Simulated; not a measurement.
# Cd2Se2, r2SCAN: a self-consistent calculation at fixed positions

Program: an electronic-structure code (development build), plane waves with its own PAW datasets. The cell is a known structure type with other elements put in, at an estimated volume. It was generated, and needn't be a real material.

## Input

Lengths are in Å, energies in eV and positions fractional. Keys for the starting density, mixing and convergence are left out.

```yaml
crystal:
  lattice:
    - [4.255307, 0.0, 0.0]
    - [-2.127653, 3.685207, 0.0]
    - [0.0, 0.0, 6.906413]
  atoms:
    - { symbol: Cd, position: [0.66667, 0.33333, 0.0] }
    - { symbol: Cd, position: [0.33334, 0.66667, 0.5] }
    - { symbol: Se, position: [0.66667, 0.33333, 0.375] }
    - { symbol: Se, position: [0.33334, 0.66667, 0.875] }
kpoints:
  mp_grid: { grid: [5, 5, 3], shift: [0.0, 0.0, 0.5] }
magnetization:
  spin_polarized: false
scf:
  occupations: { method: fermi_dirac }
  lower_state_search: "off"
hamiltonian:
  pseudopotentials: { kind: paw }
  xc: r2scan
basis:
  ecutwfc: 500
```

## Result

- Free energy: -27495.5847 eV per cell, -6873.8962 eV per atom (its zero depends on the PAW datasets)
- Energy extrapolated to zero smearing: -27495.5847 eV per cell
- Valence electrons: 72
- k-points at the start of the run: 10
- Spin: not polarised

Electrons near each atom are the smooth valence density's integral over a sphere (radii in Å: Cd 1.40, Se 1.40). The spheres may overlap, only waves up to 11 Å⁻¹ are summed, and the values aren't ionic charges.

| Atom | Electrons |
|---|---|
| Cd 1 | 18.82 |
| Cd 2 | 18.82 |
| Se 3 | 15.20 |
| Se 4 | 15.20 |

Long-wave Fourier components of the smooth valence density, as its integral over the cell times exp(-iG·r), in electrons:

| h k l | d, Å | Re | Im |
|---|---|---|---|
| 0 1 0 | 3.685 | -27.4 | 0.00 |
| 1 -1 0 | 3.685 | -27.4 | 0.00 |
| 1 0 0 | 3.685 | -27.4 | 0.00 |
| 0 0 2 | 3.453 | 29.2 | 23.8 |
| 1 -1 1 | 3.251 | -14.1 | -10.4 |
| 1 -1 -1 | 3.251 | 14.1 | -10.4 |
| 0 1 1 | 3.251 | -14.1 | -10.4 |
| 0 1 -1 | 3.251 | 14.1 | -10.4 |
| 1 0 1 | 3.251 | 14.1 | 10.4 |
| 1 0 -1 | 3.251 | -14.1 | 10.4 |
| 0 1 2 | 2.520 | -11.8 | -9.58 |
| 0 1 -2 | 2.520 | -11.8 | 9.58 |
| 1 0 2 | 2.520 | -11.8 | -9.58 |
| 1 0 -2 | 2.520 | -11.8 | 9.58 |

This state isn't known to be the ground state.
